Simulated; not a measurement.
# S4Sb4Ag4, r2SCAN: a self-consistent calculation at fixed positions

Program: an electronic-structure code (development build), plane waves with its own PAW datasets. The cell is a known structure type with other elements put in, then strained and with its atoms displaced. It was generated, and needn't be a real material.

## Input

Lengths are in Å, energies in eV and positions fractional. Keys for the starting density, mixing and convergence are left out.

```yaml
crystal:
  lattice:
    - [7.685216, -0.005254, 0.002484]
    - [-0.00625, 9.150258, -0.00069]
    - [0.001217, -0.000284, 3.762931]
  atoms:
    - { symbol: S, position: [0.837383, 0.063098, 0.276117] }
    - { symbol: S, position: [0.168603, 0.938467, 0.729118] }
    - { symbol: S, position: [0.338808, 0.438532, 0.264106] }
    - { symbol: S, position: [0.669803, 0.555928, 0.745186] }
    - { symbol: Sb, position: [0.102716, 0.12574, 0.279452] }
    - { symbol: Sb, position: [0.878798, 0.886419, 0.745455] }
    - { symbol: Sb, position: [0.633579, 0.378423, 0.249646] }
    - { symbol: Sb, position: [0.385915, 0.619713, 0.757119] }
    - { symbol: Ag, position: [0.512543, 0.829578, 0.268631] }
    - { symbol: Ag, position: [0.488483, 0.177304, 0.742118] }
    - { symbol: Ag, position: [0.0218, 0.68049, 0.256394] }
    - { symbol: Ag, position: [0.98813, 0.33391, 0.768717] }
kpoints:
  mp_grid: { grid: [3, 2, 5], shift: [0.0, 0.5, 0.0] }
magnetization:
  spin_polarized: false
scf:
  occupations: { method: fermi_dirac, width: 0.139 }
  lower_state_search: "off"
hamiltonian:
  pseudopotentials: { kind: paw }
  xc: r2scan
basis:
  ecutwfc: 500
```

## Result

- Free energy: -60029.3534 eV per cell, -5002.4461 eV per atom (its zero depends on the PAW datasets)
- Energy extrapolated to zero smearing: -60029.2436 eV per cell
- Valence electrons: 160
- k-points at the start of the run: 15
- Spin: not polarised

Electrons near each atom are the smooth valence density's integral over a sphere (radii in Å: S 1.32, Sb 1.40, Ag 1.40). The spheres may overlap, only waves up to 11 Å⁻¹ are summed, and the values aren't ionic charges.

| Atom | Electrons |
|---|---|
| S 1 | 5.75 |
| S 2 | 5.53 |
| S 3 | 5.52 |
| S 4 | 5.60 |
| Sb 5 | 13.45 |
| Sb 6 | 13.30 |
| Sb 7 | 13.25 |
| Sb 8 | 13.28 |
| Ag 9 | 17.96 |
| Ag 10 | 17.96 |
| Ag 11 | 17.94 |
| Ag 12 | 17.98 |

Long-wave Fourier components of the smooth valence density, as its integral over the cell times exp(-iG·r), in electrons:

| h k l | d, Å | Re | Im |
|---|---|---|---|
| 0 1 0 | 9.150 | -0.09 | -0.72 |
| 1 0 0 | 7.685 | 1.25 | 1.42 |
| 1 -1 0 | 5.889 | 3.01 | 1.50 |
| 1 1 0 | 5.881 | 7.31 | -0.17 |
| 0 2 0 | 4.575 | -21.5 | 2.46 |
| 1 -2 0 | 3.934 | 24.5 | 1.29 |
| 1 2 0 | 3.929 | -23.7 | 2.42 |
| 2 0 0 | 3.843 | 54.2 | -1.32 |
| 0 0 1 | 3.763 | -4.46 | 0.17 |
| 2 -1 0 | 3.545 | 16.0 | 1.21 |
| 2 1 0 | 3.541 | -11.7 | 0.90 |
| 0 1 -1 | 3.480 | -21.4 | -0.18 |
| 0 1 1 | 3.480 | 13.4 | -2.25 |
| 1 0 1 | 3.380 | 1.35 | -0.69 |

This state isn't known to be the ground state.
